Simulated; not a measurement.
# TaAgN2, a composed functional: a self-consistent calculation at fixed positions

Program: an electronic-structure code (development build), plane waves with its own PAW datasets. The cell is a known structure type with other elements put in, at an estimated volume. It was generated, and needn't be a real material.

## Input

Lengths are in Å, energies in eV and positions fractional. Keys for the starting density, mixing and convergence are left out.

```yaml
crystal:
  lattice:
    - [3.294016, 0.0, 0.0]
    - [-1.647008, 2.852706, 0.0]
    - [0.0, -1.9018, 6.105557]
  atoms:
    - { symbol: Ta, position: [0.5, 0.0, 0.5] }
    - { symbol: Ag, position: [0.0, 0.0, 0.0] }
    - { symbol: "N", position: [0.119, 0.238, 0.357] }
    - { symbol: "N", position: [0.881, 0.762, 0.643] }
kpoints:
  mp_grid: { grid: [6, 7, 3], shift: [0.0, 0.5, 0.0] }
magnetization:
  spin_polarized: false
scf:
  occupations: { method: cold, width: 0.0458 }
  lower_state_search: "off"
hamiltonian:
  pseudopotentials: { kind: paw }
  xc: { exchange: { slater: 0.47, pbe: 0.53 }, correlation: pbe }
basis:
  ecutwfc: 420
```

## Result

- Free energy: -18031.9859 eV per cell, -4507.9965 eV per atom (its zero depends on the PAW datasets)
- Energy extrapolated to zero smearing: -18031.9859 eV per cell
- Valence electrons: 42
- k-points at the start of the run: 64
- Spin: not polarised

Electrons near each atom are the smooth valence density's integral over a sphere (radii in Å: Ta 1.40, Ag 1.40, N 1.02). The spheres may overlap, only waves up to 11 Å⁻¹ are summed, and the values aren't ionic charges.

| Atom | Electrons |
|---|---|
| Ta 1 | 11.58 |
| Ag 2 | 18.00 |
| N 3 | 4.99 |
| N 4 | 4.99 |

Long-wave Fourier components of the smooth valence density, as its integral over the cell times exp(-iG·r), in electrons:

| h k l | d, Å | Re | Im |
|---|---|---|---|
| 0 0 1 | 6.106 | 0.63 | 0.00 |
| 0 0 2 | 3.053 | 17.8 | 0.00 |
| 1 0 0 | 2.819 | 10.8 | 0.00 |
| 0 1 -1 | 2.819 | 10.8 | 0.00 |
| 1 -1 0 | 2.819 | 10.8 | 0.00 |
| 1 0 -1 | 2.724 | 17.8 | 0.00 |
| 1 -1 1 | 2.724 | 17.8 | 0.00 |
| 0 1 0 | 2.724 | 17.8 | 0.00 |
| 0 1 -2 | 2.421 | 9.88 | 0.00 |
| 1 0 1 | 2.421 | 9.88 | 0.00 |
| 1 -1 -1 | 2.421 | 9.88 | 0.00 |
| 1 0 -2 | 2.251 | 1.23 | 0.00 |
| 1 -1 2 | 2.251 | 1.23 | 0.00 |
| 0 1 1 | 2.251 | 1.23 | 0.00 |

This state isn't known to be the ground state.
